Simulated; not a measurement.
# ZrAg2, PBE: a self-consistent calculation at fixed positions

Program: an electronic-structure code (development build), plane waves with its own PAW datasets. The cell is a known structure type with other elements put in, then strained and with its atoms displaced. It was generated, and needn't be a real material.

## Input

Lengths are in Å, energies in eV and positions fractional. Keys for the starting density, mixing and convergence are left out.

```yaml
crystal:
  lattice:
    - [-0.041287, 3.612118, 0.011558]
    - [3.586094, -0.041287, 0.006553]
    - [1.76423, 1.770999, -4.399693]
  atoms:
    - { symbol: Zr, position: [0.928988, 0.097601, 0.037942] }
    - { symbol: Ag, position: [0.312899, 0.381122, 0.37685] }
    - { symbol: Ag, position: [0.635172, 0.688698, 0.695035] }
kpoints:
  mp_grid: { grid: [5, 5, 4], shift: [0.5, 0.0, 0.0] }
magnetization:
  spin_polarized: false
scf:
  occupations: { method: fermi_dirac }
  lower_state_search: "off"
hamiltonian:
  pseudopotentials: { kind: paw }
  xc: pbe
basis:
  ecutwfc: 420
```

## Result

- Free energy: -19364.9487 eV per cell, -6454.9829 eV per atom (its zero depends on the PAW datasets)
- Energy extrapolated to zero smearing: -19364.9288 eV per cell
- Valence electrons: 50
- k-points at the start of the run: 51
- Spin: not polarised

Electrons near each atom are the smooth valence density's integral over a sphere (radii in Å: Zr 1.40, Ag 1.40). The spheres may overlap, only waves up to 11 Å⁻¹ are summed, and the values aren't ionic charges.

| Atom | Electrons |
|---|---|
| Zr 1 | 9.96 |
| Ag 2 | 18.22 |
| Ag 3 | 18.22 |

Long-wave Fourier components of the smooth valence density, as its integral over the cell times exp(-iG·r), in electrons:

| h k l | d, Å | Re | Im |
|---|---|---|---|
| 0 0 1 | 4.409 | -8.26 | 1.79 |
| 1 0 0 | 3.350 | -8.27 | 0.52 |
| 1 0 1 | 3.334 | -5.13 | 2.10 |
| 0 1 0 | 3.326 | -9.67 | -0.44 |
| 0 1 1 | 3.317 | -5.09 | -0.45 |
| 1 -1 0 | 2.574 | 22.9 | 12.4 |
| 1 1 1 | 2.516 | 24.7 | -7.75 |
| 1 0 -1 | 2.287 | 21.3 | 9.99 |
| 0 1 -1 | 2.277 | 23.2 | -1.34 |
| 1 0 2 | 2.272 | 22.5 | -5.62 |
| 0 1 2 | 2.269 | 16.8 | -15.4 |
| 1 -1 -1 | 2.225 | -7.97 | -2.56 |
| 1 -1 1 | 2.221 | -6.74 | 1.33 |
| 0 0 2 | 2.204 | -3.65 | 1.66 |

This state isn't known to be the ground state.
